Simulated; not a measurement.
# Yb4P4, a composed functional: a self-consistent calculation at fixed positions

Program: an electronic-structure code (development build), plane waves with its own PAW datasets. The cell is a slab in vacuum. It was generated, and needn't be a real material.

## Input

Lengths are in Å, energies in eV and positions fractional. Keys for the starting density, mixing and convergence are left out.

```yaml
crystal:
  lattice:
    - [3.926574, 0.0, 0.0]
    - [1.901138, 3.365984, 0.0]
    - [0.0, 0.0, 22.124451]
  atoms:
    - { symbol: Yb, position: [0.59098, 0.559987, 0.037671] }
    - { symbol: Yb, position: [0.937354, 0.922753, 0.17801] }
    - { symbol: Yb, position: [0.278972, 0.295707, 0.325609] }
    - { symbol: Yb, position: [0.653918, 0.61387, 0.472103] }
    - { symbol: P, position: [0.247086, 0.273157, 0.109839] }
    - { symbol: P, position: [0.607774, 0.614995, 0.252352] }
    - { symbol: P, position: [0.995073, 0.959976, 0.399485] }
    - { symbol: P, position: [0.308704, 0.328255, 0.538868] }
kpoints:
  mp_grid: { grid: [5, 5, 1], shift: [0.0, 0.0, 0.0] }
magnetization:
  spin_polarized: false
scf:
  occupations: { method: gaussian, width: 0.0293 }
  lower_state_search: "off"
hamiltonian:
  pseudopotentials: { kind: paw }
  xc: { exchange: { b88: 0.46, rpbe: 0.54 }, correlation: pbesol }
basis:
  ecutwfc: 420
```

## Result

- Free energy: -58375.2204 eV per cell, -7296.9025 eV per atom (its zero depends on the PAW datasets)
- Energy extrapolated to zero smearing: -58375.2184 eV per cell
- Valence electrons: 116
- k-points at the start of the run: 13
- Spin: not polarised

Electrons near each atom are the smooth valence density's integral over a sphere (radii in Å: Yb 1.40, P 1.39). The spheres may overlap, only waves up to 11 Å⁻¹ are summed, and the values aren't ionic charges.

| Atom | Electrons |
|---|---|
| Yb 1 | 22.09 |
| Yb 2 | 22.15 |
| Yb 3 | 22.11 |
| Yb 4 | 22.17 |
| P 5 | 4.73 |
| P 6 | 4.62 |
| P 7 | 4.62 |
| P 8 | 4.24 |

Long-wave Fourier components of the smooth valence density, as its integral over the cell times exp(-iG·r), in electrons:

| h k l | d, Å | Re | Im |
|---|---|---|---|
| 0 0 1 | 22.125 | -5.87 | -62.0 |
| 0 0 2 | 11.062 | 16.2 | -4.29 |
| 0 0 3 | 7.375 | -5.84 | -18.4 |
| 0 0 4 | 5.531 | 15.6 | -5.62 |
| 0 0 5 | 4.425 | -4.95 | -6.05 |
| 0 0 6 | 3.687 | 39.9 | -6.35 |
| 1 0 0 | 3.419 | -12.0 | 10.5 |
| 1 0 1 | 3.379 | -1.13 | -0.38 |
| 1 0 -1 | 3.379 | 6.97 | 12.2 |
| 0 1 0 | 3.366 | -19.9 | 7.13 |
| 1 1 0 | 3.364 | 2.67 | -9.89 |
| 0 1 1 | 3.328 | 1.95 | 2.81 |
| 0 1 -1 | 3.328 | 8.33 | 8.72 |
| 1 1 1 | 3.326 | 32.1 | 4.89 |

This state isn't known to be the ground state.
